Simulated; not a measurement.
# Ni3Cr3P3, a composed functional: a self-consistent calculation at fixed positions

Program: an electronic-structure code (development build), plane waves with its own PAW datasets. The cell is a known structure type with other elements put in, at an estimated volume. It was generated, and needn't be a real material.

## Input

Lengths are in Å, energies in eV and positions fractional. Keys for the starting density, mixing and convergence are left out.

```yaml
crystal:
  lattice:
    - [5.862131, 0.0, 0.0]
    - [-2.931065, 5.076757, 0.0]
    - [0.0, 0.0, 3.510361]
  atoms:
    - { symbol: Ni, position: [0.2515, 0.0, 0.0] }
    - { symbol: Ni, position: [0.7485, 0.7485, 0.0] }
    - { symbol: Ni, position: [0.0, 0.2515, 0.0] }
    - { symbol: Cr, position: [0.5729, 0.0, 0.5] }
    - { symbol: Cr, position: [0.4271, 0.4271, 0.5] }
    - { symbol: Cr, position: [0.0, 0.5729, 0.5] }
    - { symbol: P, position: [0.0, 0.0, 0.5] }
    - { symbol: P, position: [0.3333, 0.6667, 0.0] }
    - { symbol: P, position: [0.6667, 0.3333, 0.0] }
kpoints:
  mp_grid: { grid: [2, 2, 3], shift: [0, 0, 0] }
magnetization:
  spin_polarized: false
scf:
  occupations: { method: fermi_dirac }
hamiltonian:
  pseudopotentials: { kind: paw }
  xc: { exchange: pbe, correlation: pbe, exx: { coeff: 0.296 } }
basis:
  ecutwfc: 420
```

## Result

The hybrid ran on the mesh above. Its free energy and density were then corrected to a 4×4×5 mesh, by adding the change that a PBE run showed between the two meshes.

- Free energy: -29912.0894 eV per cell, -3323.5655 eV per atom (its zero depends on the PAW datasets)
- Valence electrons: 111
- k-points at the start of the run: 6
- Spin: not polarised

Electrons near each atom are the smooth valence density's integral over a sphere (radii in Å: Ni 1.38, Cr 1.40, P 1.39). The spheres may overlap, only waves up to 11 Å⁻¹ are summed, and the values aren't ionic charges.

| Atom | Electrons |
|---|---|
| Ni 1 | 18.41 |
| Ni 2 | 18.41 |
| Ni 3 | 18.41 |
| Cr 4 | 13.59 |
| Cr 5 | 13.59 |
| Cr 6 | 13.59 |
| P 7 | 5.14 |
| P 8 | 5.25 |
| P 9 | 5.25 |

Long-wave Fourier components of the smooth valence density, as its integral over the cell times exp(-iG·r), in electrons:

| h k l | d, Å | Re | Im |
|---|---|---|---|
| 0 1 0 | 5.077 | 6.39 | 0.00 |
| 1 0 0 | 5.077 | 6.39 | 0.00 |
| 1 -1 0 | 5.077 | 6.38 | 0.00 |
| 0 0 1 | 3.510 | 15.3 | 0.00 |
| 1 1 0 | 2.931 | -19.8 | -11.9 |
| 1 -2 0 | 2.931 | -19.8 | -11.9 |
| 2 -1 0 | 2.931 | -19.8 | 11.9 |
| 0 1 1 | 2.887 | 17.2 | 0.00 |
| 0 1 -1 | 2.887 | 17.2 | 0.00 |
| 1 0 1 | 2.887 | 17.2 | 0.00 |
| 1 0 -1 | 2.887 | 17.2 | 0.00 |
| 1 -1 1 | 2.887 | 17.2 | 0.00 |
| 1 -1 -1 | 2.887 | 17.2 | 0.00 |
| 0 2 0 | 2.538 | 5.76 | 0.00 |

This state isn't known to be the ground state.
